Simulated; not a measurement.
# CoGe, r2SCAN: a self-consistent calculation at fixed positions

Program: an electronic-structure code (development build), plane waves with its own PAW datasets. The system is an isolated atom, molecule or cluster in a periodic box.

## Input

Lengths are in Å, energies in eV and positions fractional. Keys for the starting density, mixing and convergence are left out.

```yaml
crystal:
  lattice:
    - [11.869177, 0.0, 0.0]
    - [0.0, 11.869177, 0.0]
    - [0.0, 0.0, 11.869177]
  atoms:
    - { symbol: Co, position: [0.5, 0.5, 0.339786642], spin: 3.0 }
    - { symbol: Ge, position: [0.5, 0.5, 0.660213358], spin: 2.0 }
kpoints:
  mp_grid: { grid: [1, 1, 1], shift: [0.0, 0.0, 0.0] }
magnetization:
  spin_polarized: true
scf:
  occupations: { method: gaussian, width: 0.0422 }
hamiltonian:
  pseudopotentials: { kind: paw }
  xc: r2scan
basis:
  ecutwfc: 500
```

## Result

- Free energy: -9426.3823 eV per cell, -4713.1912 eV per atom (its zero depends on the PAW datasets)
- Energy extrapolated to zero smearing: -9426.3823 eV per cell
- Valence electrons: 31
- k-points at the start of the run: 1 (the crystal's symmetry wasn't imposed)
- Spin: collinear
- Total spin moment of the cell: about 1.0 μB

Electrons near each atom are the smooth valence density's integral over a sphere (radii in Å: Co 1.39, Ge 1.40). The spheres may overlap, only waves up to 11 Å⁻¹ are summed, and the values aren't ionic charges. The spin moments are the program's own, from other spheres that don't overlap.

| Atom | Electrons | Spin moment, μB |
|---|---|---|
| Co 1 | 15.68 | 2.81 |
| Ge 2 | 12.32 | -1.36 |

Long-wave Fourier components of the smooth valence density, as its integral over the cell times exp(-iG·r), in electrons:

| h k l | d, Å | Re | Im |
|---|---|---|---|
| 0 0 1 | 11.869 | -16.2 | -2.49 |
| 0 1 0 | 11.869 | -30.1 | 0.00 |
| 1 0 0 | 11.869 | -30.1 | 0.00 |
| 0 1 1 | 8.393 | 15.7 | 2.52 |
| 0 1 -1 | 8.393 | 15.7 | -2.52 |
| 1 0 1 | 8.393 | 15.7 | 2.52 |
| 1 0 -1 | 8.393 | 15.7 | -2.52 |
| 1 1 0 | 8.393 | 29.4 | 0.00 |
| 1 -1 0 | 8.393 | 29.2 | 0.00 |
| 1 1 1 | 6.853 | -15.4 | -2.49 |
| 1 1 -1 | 6.853 | -15.4 | 2.49 |
| 1 -1 1 | 6.853 | -15.3 | -2.59 |
| 1 -1 -1 | 6.853 | -15.3 | 2.59 |
| 0 0 2 | 5.935 | -11.8 | 2.75 |

This state isn't known to be the ground state.
